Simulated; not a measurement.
# N2Nb2Cr2, PBE: a self-consistent calculation at fixed positions

Program: an electronic-structure code (development build), plane waves with its own PAW datasets. The cell is strained, with displaced atoms. It was generated, and needn't be a real material.

## Input

Lengths are in Å, energies in eV and positions fractional. Keys for the starting density, mixing and convergence are left out.

```yaml
crystal:
  lattice:
    - [2.985859, -0.05022, 0.007167]
    - [-0.05022, 2.929206, -0.004187]
    - [0.017443, -0.010191, 7.07949]
  atoms:
    - { symbol: "N", position: [0.980448, 0.503587, 0.346212] }
    - { symbol: "N", position: [0.546843, 0.980071, 0.64535] }
    - { symbol: Nb, position: [0.007219, 0.525092, 0.690723] }
    - { symbol: Nb, position: [0.493523, 0.010635, 0.340008] }
    - { symbol: Cr, position: [0.044916, 0.501497, 0.082112] }
    - { symbol: Cr, position: [0.47323, 0.004475, 0.919042] }
kpoints:
  mp_grid: { grid: [6, 6, 3], shift: [0.0, 0.0, 0.0] }
magnetization:
  spin_polarized: false
scf:
  occupations: { method: gaussian, width: 0.1521 }
  lower_state_search: "off"
hamiltonian:
  pseudopotentials: { kind: paw }
  xc: pbe
basis:
  ecutwfc: 420
```

## Result

- Free energy: -16631.2897 eV per cell, -2771.8816 eV per atom (its zero depends on the PAW datasets)
- Energy extrapolated to zero smearing: -16631.2772 eV per cell
- Valence electrons: 64
- k-points at the start of the run: 56
- Spin: not polarised

Electrons near each atom are the smooth valence density's integral over a sphere (radii in Å: N 1.02, Nb 1.40, Cr 1.40). The spheres may overlap, only waves up to 11 Å⁻¹ are summed, and the values aren't ionic charges.

| Atom | Electrons |
|---|---|
| N 1 | 5.27 |
| N 2 | 5.29 |
| Nb 3 | 12.14 |
| Nb 4 | 12.08 |
| Cr 5 | 14.42 |
| Cr 6 | 14.44 |

Long-wave Fourier components of the smooth valence density, as the integral over the cell of the density times exp(-iG·r), in electrons:

| h k l | d, Å | Re | Im |
|---|---|---|---|
| 0 0 1 | 7.079 | 6.87 | 0.76 |
| 0 0 2 | 3.540 | -0.75 | 1.65 |
| 1 0 0 | 2.985 | -0.12 | -3.40 |
| 0 1 0 | 2.928 | 0.03 | 0.94 |
| 1 0 1 | 2.755 | 0.04 | -6.51 |
| 1 0 -1 | 2.745 | 1.75 | -1.59 |
| 0 1 -1 | 2.708 | 0.19 | -3.47 |
| 0 1 1 | 2.703 | -2.49 | 2.37 |
| 0 0 3 | 2.360 | 14.9 | -2.40 |
| 1 0 2 | 2.287 | -2.19 | -17.0 |
| 1 0 -2 | 2.276 | -1.68 | 13.3 |
| 0 1 -2 | 2.259 | 0.47 | -15.7 |
| 0 1 2 | 2.253 | 3.02 | 14.5 |
| 1 -1 0 | 2.127 | -26.4 | 0.23 |

This state isn't known to be the ground state. Spin polarisation was switched off, and a magnetic state may lie much lower.
